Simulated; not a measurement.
# AlPO4, HSE06: a self-consistent calculation at fixed positions

Program: an electronic-structure code (development build), plane waves with its own PAW datasets. The cell is strained, with displaced atoms. It was generated, and needn't be a real material.

## Input

Lengths are in Å, energies in eV and positions fractional. Keys for the starting density, mixing and convergence are left out.

```yaml
crystal:
  lattice:
    - [3.843491, -0.000367, 0.000257]
    - [-0.000239, 2.509009, 1.8e-05]
    - [0.183622, 1.2e-05, 4.036007]
  atoms:
    - { symbol: Al, position: [0.973755, 0.960107, 0.989396] }
    - { symbol: P, position: [0.522586, 0.489669, 0.509305] }
    - { symbol: O, position: [0.695065, 0.998374, 0.359223] }
    - { symbol: O, position: [0.30146, 0.992914, 0.683085] }
    - { symbol: O, position: [0.820941, 0.445277, 0.809062] }
    - { symbol: O, position: [0.207848, 0.458103, 0.172574] }
kpoints:
  mp_grid: { grid: [3, 5, 3], shift: [0, 0, 0] }
magnetization:
  spin_polarized: false
scf:
  occupations: { method: fermi_dirac }
hamiltonian:
  pseudopotentials: { kind: paw }
  xc: hse06
basis:
  ecutwfc: 420
```

## Result

The hybrid ran on the mesh above. Its free energy and density were then corrected to a 5×7×5 mesh, by adding the change that a PBE run showed between the two meshes.

- Free energy: -3561.9345 eV per cell, -593.6557 eV per atom (its zero depends on the PAW datasets)
- Valence electrons: 32
- k-points at the start of the run: 23
- Spin: not polarised

Electrons near each atom are the smooth valence density's integral over a sphere (radii in Å: Al 1.40, P 1.39, O 0.95). The spheres may overlap, only waves up to 11 Å⁻¹ are summed, and the values aren't ionic charges.

| Atom | Electrons |
|---|---|
| Al 1 | 7.81 |
| P 2 | 10.23 |
| O 3 | 6.39 |
| O 4 | 6.22 |
| O 5 | 6.28 |
| O 6 | 6.07 |

Long-wave Fourier components of the smooth valence density, as its integral over the cell times exp(-iG·r), in electrons:

| h k l | d, Å | Re | Im |
|---|---|---|---|
| 0 0 1 | 4.036 | -2.30 | 1.19 |
| 1 0 0 | 3.840 | -0.99 | 0.01 |
| 1 0 1 | 2.847 | 3.82 | -1.02 |
| 1 0 -1 | 2.721 | 4.77 | -2.07 |
| 0 1 0 | 2.509 | -0.35 | -2.20 |
| 0 1 1 | 2.131 | -5.63 | -0.58 |
| 0 1 -1 | 2.131 | -6.00 | -1.19 |
| 1 -1 0 | 2.100 | -4.32 | 0.90 |
| 1 1 0 | 2.100 | -3.66 | -0.59 |
| 0 0 2 | 2.018 | -6.46 | 0.29 |
| 2 0 0 | 1.920 | -8.78 | 0.62 |
| 1 -1 1 | 1.883 | 9.07 | -2.15 |
| 1 1 1 | 1.882 | 9.51 | 0.54 |
| 1 -1 -1 | 1.845 | -8.78 | 2.02 |

This state isn't known to be the ground state.
